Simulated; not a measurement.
# SnAg2S4Ba, r2SCAN: a self-consistent calculation at fixed positions

Program: an electronic-structure code (development build), plane waves with its own PAW datasets. The cell is a known structure type with other elements put in, at an estimated volume. It was generated, and needn't be a real material.

## Input

Lengths are in Å, energies in eV and positions fractional. Keys for the starting density, mixing and convergence are left out.

```yaml
crystal:
  lattice:
    - [-3.499431, 3.499431, 4.108808]
    - [3.499431, -3.499431, 4.108808]
    - [3.499431, 3.499431, -4.108808]
  atoms:
    - { symbol: Sn, position: [0.5, 0.5, 0.0] }
    - { symbol: Ag, position: [0.75, 0.25, 0.5] }
    - { symbol: Ag, position: [0.25, 0.75, 0.5] }
    - { symbol: S, position: [0.5323, 0.5323, 0.3766] }
    - { symbol: S, position: [0.4677, 0.8443, 0.0] }
    - { symbol: S, position: [0.1557, 0.1557, 0.6234] }
    - { symbol: S, position: [0.8443, 0.4677, 0.0] }
    - { symbol: Ba, position: [0.0, 0.0, 0.0] }
kpoints:
  mp_grid: { grid: [4, 4, 4], shift: [0.5, 0.5, 0.5] }
magnetization:
  spin_polarized: false
scf:
  occupations: { method: fermi_dirac }
  lower_state_search: "off"
hamiltonian:
  pseudopotentials: { kind: paw }
  xc: r2scan
basis:
  ecutwfc: 500
```

## Result

- Free energy: -30840.9953 eV per cell, -3855.1244 eV per atom (its zero depends on the PAW datasets)
- Energy extrapolated to zero smearing: -30840.9952 eV per cell
- Valence electrons: 86
- k-points at the start of the run: 11
- Spin: not polarised

Electrons near each atom are the smooth valence density's integral over a sphere (radii in Å: Sn 1.40, Ag 1.40, S 1.32, Ba 1.40). The spheres may overlap, only waves up to 11 Å⁻¹ are summed, and the values aren't ionic charges.

| Atom | Electrons |
|---|---|
| Sn 1 | 12.78 |
| Ag 2 | 17.95 |
| Ag 3 | 17.95 |
| S 4 | 5.46 |
| S 5 | 5.46 |
| S 6 | 5.46 |
| S 7 | 5.46 |
| Ba 8 | 7.29 |

Long-wave Fourier components of the smooth valence density, as the integral over the cell of the density times exp(-iG·r), in electrons:

| h k l | d, Å | Re | Im |
|---|---|---|---|
| 1 0 -1 | 5.328 | -8.62 | 0.00 |
| 0 1 0 | 5.328 | -8.62 | 0.00 |
| 0 1 -1 | 5.328 | -8.62 | 0.00 |
| 1 0 0 | 5.328 | -8.62 | 0.00 |
| 1 -1 0 | 4.949 | -12.4 | 0.00 |
| 0 0 1 | 4.949 | -12.4 | 0.00 |
| 1 1 -1 | 4.109 | -20.8 | 0.00 |
| 1 -1 1 | 3.499 | 31.8 | 0.00 |
| 1 -1 -1 | 3.499 | 31.8 | 0.00 |
| 1 1 -2 | 3.161 | 37.7 | -9.22 |
| 2 0 -1 | 3.161 | 37.7 | 9.22 |
| 0 2 -1 | 3.161 | 37.7 | 9.22 |
| 1 1 0 | 3.161 | 37.7 | -9.22 |
| 2 -1 -1 | 2.925 | -3.13 | -5.59 |

This state isn't known to be the ground state.
